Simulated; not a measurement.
# O5CdV2, PBE: a self-consistent calculation at fixed positions

Program: an electronic-structure code (development build), plane waves with its own PAW datasets. The cell is a crystal's, with a point defect. It was generated, and needn't be a real material.

## Input

Lengths are in Å, energies in eV and positions fractional. Keys for the starting density, mixing and convergence are left out.

```yaml
crystal:
  lattice:
    - [-0.006887, 3.493129, -0.015047]
    - [4.611002, -1.755596, 0.016113]
    - [2.562672, 0.022245, -6.315838]
  atoms:
    - { symbol: O, position: [0.304712, 0.609656, 0.565964] }
    - { symbol: O, position: [0.697383, 0.384562, 0.443102] }
    - { symbol: Cd, position: [0.009459, 0.005415, 0.999283] }
    - { symbol: V, position: [0.18754, 0.376232, 0.35668] }
    - { symbol: V, position: [0.813411, 0.621976, 0.63716] }
    - { symbol: O, position: [0.6499, 0.333721, 0.876512] }
    - { symbol: O, position: [0.022929, 0.053539, 0.300448] }
    - { symbol: O, position: [0.960058, 0.944071, 0.694173] }
kpoints:
  mp_grid: { grid: [6, 4, 3], shift: [0.5, 0.5, 0.0] }
magnetization:
  spin_polarized: false
scf:
  occupations: { method: fermi_dirac }
  lower_state_search: "off"
hamiltonian:
  pseudopotentials: { kind: paw }
  xc: pbe
basis:
  ecutwfc: 420
```

## Result

- Free energy: -16918.1673 eV per cell, -2114.7709 eV per atom (its zero depends on the PAW datasets)
- Energy extrapolated to zero smearing: -16918.1152 eV per cell
- Valence electrons: 76
- k-points at the start of the run: 36
- Spin: not polarised

Electrons near each atom are the smooth valence density's integral over a sphere (radii in Å: O 0.95, Cd 1.40, V 1.40). The spheres may overlap, only waves up to 11 Å⁻¹ are summed, and the values aren't ionic charges.

| Atom | Electrons |
|---|---|
| O 1 | 5.82 |
| O 2 | 5.79 |
| Cd 3 | 18.73 |
| V 4 | 13.53 |
| V 5 | 14.70 |
| O 6 | 5.73 |
| O 7 | 5.73 |
| O 8 | 5.72 |

Long-wave Fourier components of the smooth valence density, as its integral over the cell times exp(-iG·r), in electrons:

| h k l | d, Å | Re | Im |
|---|---|---|---|
| 0 0 1 | 6.320 | -6.66 | 4.00 |
| 0 1 1 | 4.381 | 14.0 | -5.75 |
| 0 1 0 | 4.273 | 1.06 | -5.19 |
| 1 -1 0 | 3.241 | 24.3 | -4.18 |
| 1 0 0 | 3.226 | 23.9 | 3.44 |
| 0 1 2 | 3.171 | 26.1 | -2.30 |
| 0 0 2 | 3.160 | 10.1 | 3.95 |
| 1 0 1 | 3.064 | -5.33 | -0.74 |
| 1 -1 -1 | 3.055 | -4.31 | -1.79 |
| 0 1 -1 | 3.050 | 34.3 | -1.43 |
| 1 -1 1 | 2.739 | 19.9 | -4.26 |
| 1 0 -1 | 2.714 | 18.7 | 3.19 |
| 1 0 2 | 2.447 | 8.21 | -2.36 |
| 1 -1 -2 | 2.431 | 7.50 | 0.26 |

This state isn't known to be the ground state.
